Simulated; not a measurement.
# ZrCo3SiB, r2SCAN: a self-consistent calculation at fixed positions

Program: an electronic-structure code (development build), plane waves with its own PAW datasets. The cell is a crystal's, with a point defect. It was generated, and needn't be a real material.

## Input

Lengths are in Å, energies in eV and positions fractional. Keys for the starting density, mixing and convergence are left out.

```yaml
crystal:
  lattice:
    - [2.629971, 4.463796, 0.113629]
    - [-2.463552, 4.367714, -0.11014]
    - [0.140022, 0.001261, 3.182017]
  atoms:
    - { symbol: Zr, position: [0.992368, 0.988174, 0.995646] }
    - { symbol: Co, position: [0.49999, 0.496414, 0.491395] }
    - { symbol: Co, position: [0.494858, 0.004204, 0.505586] }
    - { symbol: Co, position: [0.996288, 0.501863, 0.507382] }
    - { symbol: Si, position: [0.346676, 0.325616, 0.980856] }
    - { symbol: B, position: [0.673347, 0.663251, 0.004189] }
kpoints:
  mp_grid: { grid: [4, 4, 6], shift: [0.0, 0.0, 0.0] }
magnetization:
  spin_polarized: false
scf:
  occupations: { method: fermi_dirac }
  lower_state_search: "off"
hamiltonian:
  pseudopotentials: { kind: paw }
  xc: r2scan
basis:
  ecutwfc: 500
```

## Result

- Free energy: -20387.0372 eV per cell, -3397.8395 eV per atom (its zero depends on the PAW datasets)
- Energy extrapolated to zero smearing: -20386.9758 eV per cell
- Valence electrons: 70
- k-points at the start of the run: 52
- Spin: not polarised

Electrons near each atom are the smooth valence density's integral over a sphere (radii in Å: Zr 1.40, Co 1.39, Si 1.40, B 1.15). The spheres may overlap, only waves up to 11 Å⁻¹ are summed, and the values aren't ionic charges.

| Atom | Electrons |
|---|---|
| Zr 1 | 9.89 |
| Co 2 | 17.43 |
| Co 3 | 17.54 |
| Co 4 | 17.34 |
| Si 5 | 4.87 |
| B 6 | 2.80 |

Long-wave Fourier components of the smooth valence density, as its integral over the cell times exp(-iG·r), in electrons:

| h k l | d, Å | Re | Im |
|---|---|---|---|
| 1 0 0 | 4.474 | -8.63 | 0.23 |
| 1 1 0 | 4.413 | -8.55 | 1.36 |
| 0 1 0 | 4.330 | -8.46 | -0.18 |
| 0 0 1 | 3.173 | -30.1 | 0.68 |
| 1 0 1 | 2.687 | 16.1 | 1.60 |
| 0 1 -1 | 2.657 | 15.7 | 0.49 |
| 2 1 0 | 2.588 | -5.25 | 0.42 |
| 1 1 -1 | 2.578 | 15.6 | 1.70 |
| 1 1 1 | 2.574 | 15.4 | -1.30 |
| 1 -1 0 | 2.538 | -5.27 | -1.65 |
| 1 2 0 | 2.505 | -5.43 | 0.64 |
| 1 0 -1 | 2.499 | 15.0 | -0.10 |
| 0 1 1 | 2.472 | 15.0 | 1.70 |
| 2 0 0 | 2.237 | 34.7 | 1.27 |

This state isn't known to be the ground state.
